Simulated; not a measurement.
# Ge2Mn6C2, a composed functional: a self-consistent calculation at fixed positions

Program: an electronic-structure code (development build), plane waves with its own PAW datasets. The cell matches entry 1534293 of the Crystallography Open Database, at 1.032 times its volume per atom.

## Input

Lengths are in Å, energies in eV and positions fractional. Keys for the starting density, mixing and convergence are left out.

```yaml
crystal:
  lattice:
    - [0.0, 5.436648, 0.0]
    - [5.436648, 0.0, 0.0]
    - [2.718324, 2.718324, -4.076476]
  atoms:
    - { symbol: Ge, position: [0.75, 0.25, 0.5] }
    - { symbol: Ge, position: [0.25, 0.75, 0.5] }
    - { symbol: Mn, position: [0.7, 0.2, 0.0] }
    - { symbol: Mn, position: [0.2, 0.3, 0.0] }
    - { symbol: Mn, position: [0.3, 0.8, 0.0] }
    - { symbol: Mn, position: [0.8, 0.7, 0.0] }
    - { symbol: C, position: [0.0, 0.0, 0.0] }
    - { symbol: C, position: [0.5, 0.5, 0.0] }
    - { symbol: Mn, position: [0.25, 0.25, 0.5] }
    - { symbol: Mn, position: [0.75, 0.75, 0.5] }
kpoints:
  mp_grid: { grid: [4, 4, 5], shift: [0.5, 0.5, 0.5] }
magnetization:
  spin_polarized: false
scf:
  occupations: { method: gaussian, width: 0.0129 }
  lower_state_search: "off"
hamiltonian:
  pseudopotentials: { kind: paw }
  xc: { exchange: { rpw86: 0.2, rpbe: 0.8 }, correlation: lda }
basis:
  ecutwfc: 420
```

## Result

- Free energy: -32799.4797 eV per cell, -3279.9480 eV per atom (its zero depends on the PAW datasets)
- Energy extrapolated to zero smearing: -32799.4781 eV per cell
- Valence electrons: 126
- k-points at the start of the run: 26
- Spin: not polarised

Electrons near each atom are the smooth valence density's integral over a sphere (radii in Å: Ge 1.40, Mn 1.40, C 1.06). The spheres may overlap, only waves up to 11 Å⁻¹ are summed, and the values aren't ionic charges.

| Atom | Electrons |
|---|---|
| Ge 1 | 13.12 |
| Ge 2 | 13.12 |
| Mn 3 | 15.03 |
| Mn 4 | 15.03 |
| Mn 5 | 15.03 |
| Mn 6 | 15.03 |
| C 7 | 4.18 |
| C 8 | 4.18 |
| Mn 9 | 14.78 |
| Mn 10 | 14.78 |

Long-wave Fourier components of the smooth valence density, as its integral over the cell times exp(-iG·r), in electrons:

| h k l | d, Å | Re | Im |
|---|---|---|---|
| 0 0 1 | 4.077 | 7.92 | 0.00 |
| 1 1 1 | 3.844 | 3.11 | 0.00 |
| 1 -1 0 | 3.844 | 3.12 | 0.00 |
| 1 1 0 | 2.797 | -0.81 | 0.00 |
| 1 1 2 | 2.797 | -0.80 | 0.00 |
| 1 -1 1 | 2.797 | -0.81 | 0.00 |
| 1 -1 -1 | 2.797 | -0.81 | 0.00 |
| 0 2 1 | 2.718 | 10.4 | 0.00 |
| 2 0 1 | 2.718 | 10.4 | 0.00 |
| 1 2 1 | 2.330 | 19.4 | 0.00 |
| 1 2 2 | 2.330 | 19.4 | 0.00 |
| 1 -2 0 | 2.330 | -19.4 | 0.00 |
| 1 -2 -1 | 2.330 | -19.4 | 0.00 |
| 2 1 1 | 2.330 | -19.4 | 0.00 |

This state isn't known to be the ground state.
